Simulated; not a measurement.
# Ge8O15, PBE: a self-consistent calculation at fixed positions

Program: an electronic-structure code (development build), plane waves with its own PAW datasets. The cell is a crystal's, with a point defect. It was generated, and needn't be a real material.

## Input

Lengths are in Å, energies in eV and positions fractional. Keys for the starting density, mixing and convergence are left out.

```yaml
crystal:
  lattice:
    - [4.38061088, 4.38061088, 0.0]
    - [-4.38061088, 4.38061088, 0.0]
    - [0.0, 0.0, 5.78240636]
  atoms:
    - { symbol: Ge, position: [0.0, 0.0, 0.0], spin: 0.3333 }
    - { symbol: Ge, position: [0.0, 0.0, 0.5], spin: 0.3333 }
    - { symbol: Ge, position: [0.5, 0.5, 0.0] }
    - { symbol: Ge, position: [0.5, 0.5, 0.5] }
    - { symbol: Ge, position: [0.5, 0.0, 0.25] }
    - { symbol: Ge, position: [0.5, 0.0, 0.75] }
    - { symbol: Ge, position: [0.0, 0.5, 0.25] }
    - { symbol: Ge, position: [0.0, 0.5, 0.75], spin: 0.3333 }
    - { symbol: O, position: [0.304, 0.0, 0.0] }
    - { symbol: O, position: [0.304, 0.0, 0.5] }
    - { symbol: O, position: [0.804, 0.5, 0.0] }
    - { symbol: O, position: [0.804, 0.5, 0.5] }
    - { symbol: O, position: [0.696, 0.0, 0.0] }
    - { symbol: O, position: [0.696, 0.0, 0.5] }
    - { symbol: O, position: [0.196, 0.5, 0.0] }
    - { symbol: O, position: [0.196, 0.5, 0.5] }
    - { symbol: O, position: [0.5, 0.696, 0.25] }
    - { symbol: O, position: [0.5, 0.696, 0.75] }
    - { symbol: O, position: [0.0, 0.196, 0.25] }
    - { symbol: O, position: [0.0, 0.196, 0.75] }
    - { symbol: O, position: [0.5, 0.304, 0.25] }
    - { symbol: O, position: [0.5, 0.304, 0.75] }
    - { symbol: O, position: [0.0, 0.804, 0.25] }
kpoints:
  mp_grid: { grid: [3, 3, 3], shift: [0.5, 0.5, 0.5] }
magnetization:
  spin_polarized: true
scf:
  occupations: { method: fermi_dirac }
hamiltonian:
  pseudopotentials: { kind: paw }
  xc: pbe
basis:
  ecutwfc: 420
total_charge: 1
```

## Result

- Free energy: -42878.7809 eV per cell, -1864.2948 eV per atom (its zero depends on the PAW datasets)
- Energy extrapolated to zero smearing: -42878.7512 eV per cell
- Valence electrons: 201
- k-points at the start of the run: 8
- Spin: collinear, with every site's spin moment under 0.01 μB

Electrons near each atom are the smooth valence density's integral over a sphere (radii in Å: Ge 1.40, O 0.95). The spheres may overlap, only waves up to 11 Å⁻¹ are summed, and the values aren't ionic charges.

| Atom | Electrons |
|---|---|
| Ge 1 | 14.08 |
| Ge 2 | 14.08 |
| Ge 3 | 14.45 |
| Ge 4 | 14.45 |
| Ge 5 | 14.44 |
| Ge 6 | 14.46 |
| Ge 7 | 14.45 |
| Ge 8 | 14.06 |
| O 9 | 5.81 |
| O 10 | 5.81 |
| O 11 | 5.80 |
| O 12 | 5.80 |
| O 13 | 5.81 |
| O 14 | 5.81 |
| O 15 | 5.80 |
| O 16 | 5.80 |
| O 17 | 5.82 |
| O 18 | 5.82 |
| O 19 | 5.82 |
| O 20 | 5.79 |
| O 21 | 5.81 |
| O 22 | 5.82 |
| O 23 | 5.80 |

Long-wave Fourier components of the smooth valence density, as its integral over the cell times exp(-iG·r), in electrons:

| h k l | d, Å | Re | Im |
|---|---|---|---|
| 0 1 0 | 6.195 | -1.87 | -5.34 |
| 1 0 0 | 6.195 | -5.71 | 0.00 |
| 0 0 1 | 5.782 | 0.00 | -5.62 |
| 1 1 0 | 4.381 | -1.71 | -5.01 |
| 1 -1 0 | 4.381 | -1.71 | 5.01 |
| 0 1 1 | 4.227 | 4.97 | -1.75 |
| 0 1 -1 | 4.227 | -4.97 | 1.75 |
| 1 0 1 | 4.227 | 0.00 | -5.28 |
| 1 0 -1 | 4.227 | 0.00 | 5.28 |
| 1 1 1 | 3.492 | 4.57 | -1.62 |
| 1 1 -1 | 3.492 | -4.57 | 1.62 |
| 1 -1 1 | 3.492 | -4.57 | -1.62 |
| 1 -1 -1 | 3.492 | 4.57 | 1.62 |
| 0 2 0 | 3.098 | 88.2 | -2.92 |

This state isn't known to be the ground state.
